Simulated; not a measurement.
# Lu2As2F8, r2SCAN: a self-consistent calculation at fixed positions

Program: an electronic-structure code (development build), plane waves with its own PAW datasets. The cell is a known structure type with other elements put in, then strained and with its atoms displaced. It was generated, and needn't be a real material.

## Input

Lengths are in Å, energies in eV and positions fractional. Keys for the starting density, mixing and convergence are left out.

```yaml
crystal:
  lattice:
    - [-3.673722, 3.810986, 3.348524]
    - [3.739928, -3.652494, 3.245538]
    - [3.612, 3.590772, -3.171656]
  atoms:
    - { symbol: Lu, position: [0.892205, 0.107313, 0.7905] }
    - { symbol: Lu, position: [0.119663, 0.87447, 0.239696] }
    - { symbol: As, position: [0.618922, 0.36332, 0.251957] }
    - { symbol: As, position: [0.360285, 0.642204, 0.762311] }
    - { symbol: F, position: [0.641743, 0.212193, 0.457471] }
    - { symbol: F, position: [0.237218, 0.246589, 0.588953] }
    - { symbol: F, position: [0.287579, 0.194874, 0.066457] }
    - { symbol: F, position: [0.182878, 0.620279, 0.918094] }
    - { symbol: F, position: [0.391534, 0.839399, 0.592472] }
    - { symbol: F, position: [0.778147, 0.364451, 0.069674] }
    - { symbol: F, position: [0.714192, 0.779441, 0.923091] }
    - { symbol: F, position: [0.835899, 0.764259, 0.431429] }
kpoints:
  mp_grid: { grid: [4, 4, 4], shift: [0.0, 0.0, 0.5] }
magnetization:
  spin_polarized: false
scf:
  occupations: { method: fermi_dirac }
  lower_state_search: "off"
hamiltonian:
  pseudopotentials: { kind: paw }
  xc: r2scan
basis:
  ecutwfc: 500
```

## Result

- Free energy: -45689.1850 eV per cell, -3807.4321 eV per atom (its zero depends on the PAW datasets)
- Energy extrapolated to zero smearing: -45689.0893 eV per cell
- Valence electrons: 136
- k-points at the start of the run: 32
- Spin: not polarised

Electrons near each atom are the smooth valence density's integral over a sphere (radii in Å: Lu 1.40, As 1.40, F 0.96). The spheres may overlap, only waves up to 11 Å⁻¹ are summed, and the values aren't ionic charges.

| Atom | Electrons |
|---|---|
| Lu 1 | 22.70 |
| Lu 2 | 22.72 |
| As 3 | 16.21 |
| As 4 | 15.97 |
| F 5 | 6.82 |
| F 6 | 6.75 |
| F 7 | 6.89 |
| F 8 | 6.93 |
| F 9 | 6.83 |
| F 10 | 6.88 |
| F 11 | 6.81 |
| F 12 | 6.78 |

Long-wave Fourier components of the smooth valence density, as its integral over the cell times exp(-iG·r), in electrons:

| h k l | d, Å | Re | Im |
|---|---|---|---|
| 1 -1 0 | 5.259 | 2.51 | -5.53 |
| 0 0 1 | 5.168 | 7.47 | 2.62 |
| 1 0 0 | 5.041 | 10.3 | -1.84 |
| 0 1 0 | 4.957 | 15.4 | 1.08 |
| 1 0 -1 | 4.856 | 9.38 | 1.44 |
| 0 1 -1 | 4.805 | -5.26 | -2.64 |
| 1 -1 1 | 3.697 | -65.7 | 6.52 |
| 1 -1 -1 | 3.675 | 67.0 | 4.85 |
| 1 1 -1 | 3.294 | 2.82 | 0.71 |
| 2 -1 0 | 3.011 | 6.96 | 3.06 |
| 1 0 1 | 2.999 | 8.37 | 0.56 |
| 0 1 1 | 2.975 | -3.65 | 1.00 |
| 2 -1 -1 | 2.964 | 1.25 | 0.74 |
| 1 -2 0 | 2.957 | 12.3 | 3.89 |

This state isn't known to be the ground state.
